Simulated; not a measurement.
# Zn2SrSb2, r2SCAN with spin-orbit coupling: a self-consistent calculation at fixed positions

Program: an electronic-structure code (development build), plane waves with its own PAW datasets. The cell is strained, with displaced atoms. It was generated, and needn't be a real material.

## Input

Lengths are in Å, energies in eV and positions fractional. Keys for the starting density, mixing and convergence are left out.

```yaml
crystal:
  lattice:
    - [2.206292, 3.835279, 0.062047]
    - [-2.206685, 3.835506, 0.01101]
    - [0.087511, 0.072325, 7.750445]
  atoms:
    - { symbol: Zn, position: [0.315648, 0.350476, 0.617809] }
    - { symbol: Zn, position: [0.667302, 0.664304, 0.366177] }
    - { symbol: Sr, position: [0.986663, 0.997741, 0.991675] }
    - { symbol: Sb, position: [0.336845, 0.338011, 0.278038] }
    - { symbol: Sb, position: [0.680285, 0.666057, 0.732653] }
kpoints:
  mp_grid: { grid: [5, 5, 3], shift: [0.0, 0.0, 0.5] }
magnetization:
  noncollinear: true
  spin_orbit: true
scf:
  occupations: { method: fermi_dirac }
hamiltonian:
  pseudopotentials: { kind: paw_fr }
  xc: r2scan
basis:
  ecutwfc: 500
```

## Result

- Free energy: -23177.1276 eV per cell, -4635.4255 eV per atom (its zero depends on the PAW datasets)
- Energy extrapolated to zero smearing: -23177.1229 eV per cell
- Valence electrons: 64
- k-points at the start of the run: 38
- Spin: spinor wavefunctions, with every site's spin moment under 0.01 μB

Electrons near each atom are the smooth valence density's integral over a sphere (radii in Å: Zn 1.40, Sr 1.40, Sb 1.40). The spheres may overlap, only waves up to 11 Å⁻¹ are summed, and the values aren't ionic charges.

| Atom | Electrons |
|---|---|
| Zn 1 | 11.27 |
| Zn 2 | 11.27 |
| Sr 3 | 8.04 |
| Sb 4 | 13.35 |
| Sb 5 | 13.32 |

Long-wave Fourier components of the smooth valence density, as its integral over the cell times exp(-iG·r), in electrons:

| h k l | d, Å | Re | Im |
|---|---|---|---|
| 0 0 1 | 7.748 | -11.1 | -0.19 |
| 0 0 2 | 3.874 | -14.9 | 1.99 |
| 1 1 0 | 3.835 | -14.5 | 1.24 |
| 0 1 0 | 3.825 | -15.5 | 0.72 |
| 1 0 0 | 3.824 | -12.7 | 0.60 |
| 1 0 1 | 3.469 | 6.37 | 3.95 |
| 1 1 1 | 3.463 | 18.8 | -1.33 |
| 0 1 -1 | 3.444 | 19.9 | 0.55 |
| 0 1 1 | 3.416 | 7.58 | 1.15 |
| 1 1 -1 | 3.411 | 7.27 | -0.01 |
| 1 0 -1 | 3.390 | 17.9 | -0.21 |
| 1 0 2 | 2.762 | 1.48 | -2.84 |
| 1 1 2 | 2.751 | 22.2 | 1.77 |
| 0 1 -2 | 2.736 | 21.6 | -2.11 |

This state isn't known to be the ground state.
